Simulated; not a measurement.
# FePtC6N6, PBE: a self-consistent calculation at fixed positions

Program: an electronic-structure code (development build), plane waves with its own PAW datasets. The cell is disordered. It was generated, and needn't be a real material.

## Input

Lengths are in Å, energies in eV and positions fractional. Keys for the starting density, mixing and convergence are left out.

```yaml
crystal:
  lattice:
    - [6.203556, 0.151938, 0.287631]
    - [2.09322, 7.687934, 0.385112]
    - [-1.175811, 0.639178, 6.411865]
  atoms:
    - { symbol: Fe, position: [0.487857, 0.489744, 0.006093] }
    - { symbol: Pt, position: [0.157571, 0.181852, 0.998617] }
    - { symbol: C, position: [0.05532, 0.821158, 0.951584] }
    - { symbol: C, position: [0.424121, 0.856383, 0.346067] }
    - { symbol: C, position: [0.745245, 0.090793, 0.175678] }
    - { symbol: C, position: [0.363932, 0.876142, 0.734279] }
    - { symbol: C, position: [0.316125, 0.58166, 0.52214] }
    - { symbol: C, position: [0.809381, 0.000638, 0.588254] }
    - { symbol: "N", position: [0.679372, 0.801031, 0.060626] }
    - { symbol: "N", position: [0.88599, 0.575844, 0.826208] }
    - { symbol: "N", position: [0.448282, 0.261453, 0.402769] }
    - { symbol: "N", position: [0.104402, 0.161345, 0.486045] }
    - { symbol: "N", position: [0.749415, 0.414043, 0.527515] }
    - { symbol: "N", position: [0.868298, 0.696001, 0.443261] }
kpoints:
  mp_grid: { grid: [3, 3, 3], shift: [0.5, 0.0, 0.5] }
magnetization:
  spin_polarized: false
scf:
  occupations: { method: fermi_dirac }
  lower_state_search: "off"
hamiltonian:
  pseudopotentials: { kind: paw }
  xc: pbe
basis:
  ecutwfc: 420
```

## Result

- Free energy: -20736.5551 eV per cell, -1481.1825 eV per atom (its zero depends on the PAW datasets)
- Energy extrapolated to zero smearing: -20736.1218 eV per cell
- Valence electrons: 88
- k-points at the start of the run: 14
- Spin: not polarised

Electrons near each atom are the smooth valence density's integral over a sphere (radii in Å: Fe 1.40, Pt 1.40, C 1.06, N 1.02). The spheres may overlap, only waves up to 11 Å⁻¹ are summed, and the values aren't ionic charges.

| Atom | Electrons |
|---|---|
| Fe 1 | 14.55 |
| Pt 2 | 16.30 |
| C 3 | 2.81 |
| C 4 | 2.79 |
| C 5 | 2.79 |
| C 6 | 2.81 |
| C 7 | 2.79 |
| C 8 | 2.77 |
| N 9 | 4.05 |
| N 10 | 4.03 |
| N 11 | 4.03 |
| N 12 | 4.02 |
| N 13 | 4.00 |
| N 14 | 4.01 |

Long-wave Fourier components of the smooth valence density, as its integral over the cell times exp(-iG·r), in electrons:

| h k l | d, Å | Re | Im |
|---|---|---|---|
| 0 1 0 | 7.565 | -4.33 | -7.59 |
| 0 0 1 | 6.430 | 15.9 | -1.04 |
| 1 0 0 | 5.866 | -4.12 | -5.34 |
| 1 1 0 | 5.520 | 1.19 | -11.0 |
| 0 1 1 | 5.275 | -7.85 | -8.97 |
| 1 0 -1 | 4.745 | -5.24 | -16.5 |
| 0 1 -1 | 4.594 | -0.21 | -1.69 |
| 1 1 -1 | 4.307 | -1.82 | -7.63 |
| 1 1 1 | 4.079 | 6.81 | -6.39 |
| 1 -1 0 | 4.074 | 26.7 | -2.02 |
| 1 0 1 | 4.014 | -2.71 | -3.16 |
| 1 -1 -1 | 3.783 | 19.6 | 7.49 |
| 0 2 0 | 3.783 | -0.51 | -8.27 |
| 1 2 0 | 3.739 | -21.6 | -6.34 |

This state isn't known to be the ground state.
